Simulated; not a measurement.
# Ba2YbReO6, PBE: a self-consistent calculation at fixed positions

Program: an electronic-structure code (development build), plane waves with its own PAW datasets. The cell is strained, with displaced atoms. It was generated, and needn't be a real material.

## Input

Lengths are in Å, energies in eV and positions fractional. Keys for the starting density, mixing and convergence are left out.

```yaml
crystal:
  lattice:
    - [0.023034, 4.078073, 4.309503]
    - [4.174627, 0.040128, 4.292409]
    - [4.186079, 4.072431, 0.028675]
  atoms:
    - { symbol: Ba, position: [0.195174, 0.286438, 0.250389] }
    - { symbol: Ba, position: [0.741904, 0.73621, 0.774144] }
    - { symbol: Yb, position: [0.496205, 0.528376, 0.483175] }
    - { symbol: Re, position: [0.015369, 0.974545, 0.016383] }
    - { symbol: O, position: [0.749538, 0.276026, 0.229896] }
    - { symbol: O, position: [0.248478, 0.709656, 0.264568] }
    - { symbol: O, position: [0.267323, 0.770482, 0.712261] }
    - { symbol: O, position: [0.759556, 0.222637, 0.765527] }
    - { symbol: O, position: [0.249196, 0.257679, 0.730968] }
    - { symbol: O, position: [0.747371, 0.750329, 0.254291] }
kpoints:
  mp_grid: { grid: [4, 4, 4], shift: [0.5, 0.5, 0.0] }
magnetization:
  spin_polarized: false
scf:
  occupations: { method: fermi_dirac }
  lower_state_search: "off"
hamiltonian:
  pseudopotentials: { kind: paw }
  xc: pbe
basis:
  ecutwfc: 420
```

## Result

- Free energy: -39974.2040 eV per cell, -3997.4204 eV per atom (its zero depends on the PAW datasets)
- Energy extrapolated to zero smearing: -39974.0911 eV per cell
- Valence electrons: 95
- k-points at the start of the run: 32
- Spin: not polarised

Electrons near each atom are the smooth valence density's integral over a sphere (radii in Å: Ba 1.40, Yb 1.40, Re 1.40, O 0.95). The spheres may overlap, only waves up to 11 Å⁻¹ are summed, and the values aren't ionic charges.

| Atom | Electrons |
|---|---|
| Ba 1 | 7.41 |
| Ba 2 | 7.39 |
| Yb 3 | 23.03 |
| Re 4 | 13.61 |
| O 5 | 5.65 |
| O 6 | 5.79 |
| O 7 | 5.70 |
| O 8 | 5.64 |
| O 9 | 5.60 |
| O 10 | 5.70 |

Long-wave Fourier components of the smooth valence density, as the integral over the cell of the density times exp(-iG·r), in electrons:

| h k l | d, Å | Re | Im |
|---|---|---|---|
| 1 1 1 | 4.847 | -8.43 | 0.62 |
| 1 0 0 | 4.811 | -7.34 | -1.15 |
| 0 0 1 | 4.803 | -9.18 | -3.43 |
| 0 1 0 | 4.784 | -11.5 | 5.31 |
| 1 1 0 | 4.286 | 28.7 | -3.72 |
| 0 1 1 | 4.169 | 29.2 | 1.93 |
| 1 0 1 | 4.055 | 29.1 | 2.33 |
| 1 2 1 | 2.993 | 21.3 | 1.22 |
| 1 0 -1 | 2.985 | 22.1 | 3.59 |
| 2 1 1 | 2.962 | 21.6 | -1.51 |
| 0 1 -1 | 2.930 | 20.6 | -7.40 |
| 1 1 2 | 2.919 | 21.5 | -1.13 |
| 1 -1 0 | 2.895 | 20.6 | 4.46 |
| 2 2 1 | 2.577 | -6.33 | 3.50 |

This state isn't known to be the ground state.
